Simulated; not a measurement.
# Hf2Si4, LDA: a self-consistent calculation at fixed positions

Program: an electronic-structure code (development build), plane waves with its own PAW datasets. The cell is a known structure type with other elements put in, at an estimated volume, with no exact symmetry. It was generated, and needn't be a real material.

## Input

Lengths are in Å, energies in eV and positions fractional. Keys for the starting density, mixing and convergence are left out.

```yaml
crystal:
  lattice:
    - [3.76402092, 0.02752315, -0.0037107]
    - [1.82789432, -7.15577179, 0.10350099]
    - [0.00367591, 0.05308263, -3.62799519]
  atoms:
    - { symbol: Hf, position: [0.110733, 0.799901, 0.744564] }
    - { symbol: Hf, position: [0.892818, 0.189599, 0.304557] }
    - { symbol: Si, position: [0.815234, 0.469905, 0.783613] }
    - { symbol: Si, position: [0.290686, 0.477407, 0.235142] }
    - { symbol: Si, position: [0.380565, 0.147022, 0.721851] }
    - { symbol: Si, position: [0.576043, 0.84596, 0.269096] }
kpoints:
  mp_grid: { grid: [5, 3, 5], shift: [0.0, 0.0, 0.0] }
magnetization:
  spin_polarized: false
scf:
  occupations: { method: tetrahedron }
  lower_state_search: "off"
hamiltonian:
  pseudopotentials: { kind: paw }
  xc: lda
basis:
  ecutwfc: 420
```

## Result

- Free energy: -33390.6145 eV per cell, -5565.1024 eV per atom (its zero depends on the PAW datasets)
- Valence electrons: 68
- k-points at the start of the run: 38
- Spin: not polarised

Electrons near each atom are the smooth valence density's integral over a sphere (radii in Å: Hf 1.40, Si 1.40). The spheres may overlap, only waves up to 11 Å⁻¹ are summed, and the values aren't ionic charges.

| Atom | Electrons |
|---|---|
| Hf 1 | 24.19 |
| Hf 2 | 24.43 |
| Si 3 | 3.51 |
| Si 4 | 3.46 |
| Si 5 | 3.68 |
| Si 6 | 3.55 |

Long-wave Fourier components of the smooth valence density, as its integral over the cell times exp(-iG·r), in electrons:

| h k l | d, Å | Re | Im |
|---|---|---|---|
| 0 1 0 | 7.167 | 13.7 | -0.46 |
| 1 0 0 | 3.654 | 27.8 | -0.77 |
| 1 1 0 | 3.627 | 30.1 | 0.19 |
| 0 0 1 | 3.627 | -7.31 | 1.04 |
| 0 2 0 | 3.583 | -27.7 | -0.93 |
| 0 1 -1 | 3.275 | 28.2 | 5.85 |
| 0 1 1 | 3.199 | -34.1 | 4.46 |
| 1 -1 0 | 2.978 | -11.8 | 0.61 |
| 1 2 0 | 2.936 | -7.15 | -0.54 |
| 0 2 -1 | 2.587 | 22.6 | 5.35 |
| 1 0 1 | 2.586 | 14.3 | -1.82 |
| 1 1 -1 | 2.572 | 9.82 | 2.16 |
| 1 0 -1 | 2.562 | -22.8 | -3.75 |
| 1 1 1 | 2.557 | -19.4 | 2.40 |

This state isn't known to be the ground state.
